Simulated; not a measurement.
# AgBiSe2, PBE: a self-consistent calculation at fixed positions

Program: an electronic-structure code (development build), plane waves with its own PAW datasets. The cell is strained, with displaced atoms. It was generated, and needn't be a real material.

## Input

Lengths are in Å, energies in eV and positions fractional. Keys for the starting density, mixing and convergence are left out.

```yaml
crystal:
  lattice:
    - [1.145413, -3.734631, -0.03967]
    - [-0.006373, 2.009978, -3.55943]
    - [5.641841, 3.81989, 0.104673]
  atoms:
    - { symbol: Ag, position: [0.991525, 0.981675, 0.000554] }
    - { symbol: Bi, position: [0.509252, 0.510058, 0.508392] }
    - { symbol: Se, position: [0.215814, 0.665844, 0.80284] }
    - { symbol: Se, position: [0.733093, 0.264454, 0.215934] }
kpoints:
  mp_grid: { grid: [5, 5, 3], shift: [0.0, 0.5, 0.0] }
magnetization:
  spin_polarized: false
scf:
  occupations: { method: fermi_dirac }
  lower_state_search: "off"
hamiltonian:
  pseudopotentials: { kind: paw }
  xc: pbe
basis:
  ecutwfc: 420
```

## Result

- Free energy: -30925.7136 eV per cell, -7731.4284 eV per atom (its zero depends on the PAW datasets)
- Energy extrapolated to zero smearing: -30925.7032 eV per cell
- Valence electrons: 66
- k-points at the start of the run: 38
- Spin: not polarised

Electrons near each atom are the smooth valence density's integral over a sphere (radii in Å: Ag 1.40, Bi 1.40, Se 1.40). The spheres may overlap, only waves up to 11 Å⁻¹ are summed, and the values aren't ionic charges.

| Atom | Electrons |
|---|---|
| Ag 1 | 18.13 |
| Bi 2 | 12.66 |
| Se 3 | 15.07 |
| Se 4 | 15.01 |

Long-wave Fourier components of the smooth valence density, as the integral over the cell of the density times exp(-iG·r), in electrons:

| h k l | d, Å | Re | Im |
|---|---|---|---|
| 0 0 1 | 6.443 | 12.4 | 0.14 |
| 0 1 0 | 3.586 | -2.37 | 0.59 |
| 1 0 0 | 3.394 | 6.12 | 1.42 |
| 1 -1 -1 | 3.356 | 4.45 | -1.29 |
| 0 1 1 | 3.351 | -0.78 | -3.20 |
| 1 0 -1 | 3.289 | 0.71 | -4.04 |
| 1 -1 0 | 3.228 | -0.31 | 0.52 |
| 0 0 2 | 3.221 | 2.25 | 1.33 |
| 0 1 -1 | 2.953 | 37.4 | 6.33 |
| 1 0 1 | 2.780 | 39.1 | 1.84 |
| 1 -1 -2 | 2.776 | 38.8 | 1.31 |
| 1 0 -2 | 2.615 | -6.07 | -2.69 |
| 0 1 2 | 2.595 | 0.14 | 1.86 |
| 1 -1 1 | 2.570 | -5.13 | 0.71 |

This state isn't known to be the ground state.
